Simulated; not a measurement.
# Bi4Ag2CdS9, a composed functional: a self-consistent calculation at fixed positions

Program: an electronic-structure code (development build), plane waves with its own PAW datasets. The cell is a known structure type with other elements put in, at an estimated volume. It was generated, and needn't be a real material.

## Input

Lengths are in Å, energies in eV and positions fractional. Keys for the starting density, mixing and convergence are left out.

```yaml
crystal:
  lattice:
    - [0.0, 3.949836, 0.0]
    - [6.477692, -1.974918, 0.0]
    - [2.557477, 0.0, -14.699132]
  atoms:
    - { symbol: Bi, position: [0.74841, 0.49682, 0.87418] }
    - { symbol: Bi, position: [0.25159, 0.50318, 0.12582] }
    - { symbol: Bi, position: [0.34673, 0.69346, 0.56472] }
    - { symbol: Bi, position: [0.65327, 0.30654, 0.43528] }
    - { symbol: Ag, position: [0.04613, 0.09226, 0.68288] }
    - { symbol: Ag, position: [0.95387, 0.90774, 0.31712] }
    - { symbol: Cd, position: [0.0, 0.0, 0.0] }
    - { symbol: S, position: [0.6358, 0.2716, 0.0361] }
    - { symbol: S, position: [0.3642, 0.7284, 0.9639] }
    - { symbol: S, position: [0.1138, 0.2276, 0.844] }
    - { symbol: S, position: [0.8862, 0.7724, 0.156] }
    - { symbol: S, position: [0.0, 0.0, 0.5] }
    - { symbol: S, position: [0.7064, 0.4128, 0.6146] }
    - { symbol: S, position: [0.2936, 0.5872, 0.3854] }
    - { symbol: S, position: [0.4085, 0.817, 0.7266] }
    - { symbol: S, position: [0.5915, 0.183, 0.2734] }
kpoints:
  mp_grid: { grid: [5, 3, 2], shift: [0.0, 0.0, 0.0] }
magnetization:
  spin_polarized: false
scf:
  occupations: { method: fermi_dirac }
  lower_state_search: "off"
hamiltonian:
  pseudopotentials: { kind: paw }
  xc: { exchange: rpbe, correlation: pbe }
basis:
  ecutwfc: 420
```

## Result

- Free energy: -81261.3862 eV per cell, -5078.8366 eV per atom (its zero depends on the PAW datasets)
- Energy extrapolated to zero smearing: -81261.2332 eV per cell
- Valence electrons: 172
- k-points at the start of the run: 16
- Spin: not polarised

Electrons near each atom are the smooth valence density's integral over a sphere (radii in Å: Bi 1.40, Ag 1.40, Cd 1.40, S 1.32). The spheres may overlap, only waves up to 11 Å⁻¹ are summed, and the values aren't ionic charges.

| Atom | Electrons |
|---|---|
| Bi 1 | 12.65 |
| Bi 2 | 12.65 |
| Bi 3 | 12.69 |
| Bi 4 | 12.69 |
| Ag 5 | 17.87 |
| Ag 6 | 17.87 |
| Cd 7 | 18.70 |
| S 8 | 5.33 |
| S 9 | 5.33 |
| S 10 | 5.30 |
| S 11 | 5.30 |
| S 12 | 5.27 |
| S 13 | 5.27 |
| S 14 | 5.27 |
| S 15 | 5.19 |
| S 16 | 5.19 |

Long-wave Fourier components of the smooth valence density, as its integral over the cell times exp(-iG·r), in electrons:

| h k l | d, Å | Re | Im |
|---|---|---|---|
| 0 0 1 | 14.699 | -0.32 | 0.00 |
| 0 0 2 | 7.350 | 14.8 | 0.00 |
| 0 1 0 | 6.382 | 13.4 | 0.00 |
| 0 1 1 | 6.259 | 5.44 | 0.00 |
| 0 1 -1 | 5.519 | -11.2 | 0.00 |
| 0 1 2 | 5.288 | -2.90 | 0.00 |
| 0 0 3 | 4.900 | 26.0 | 0.00 |
| 0 1 -2 | 4.455 | -11.7 | 0.00 |
| 0 1 3 | 4.255 | 33.2 | 0.00 |
| 1 0 0 | 3.773 | 28.1 | 0.00 |
| 1 -1 0 | 3.773 | 28.1 | 0.00 |
| 1 0 1 | 3.700 | 15.4 | 0.00 |
| 1 -1 -1 | 3.700 | 15.4 | 0.00 |
| 0 0 4 | 3.675 | -6.09 | 0.00 |

This state isn't known to be the ground state.
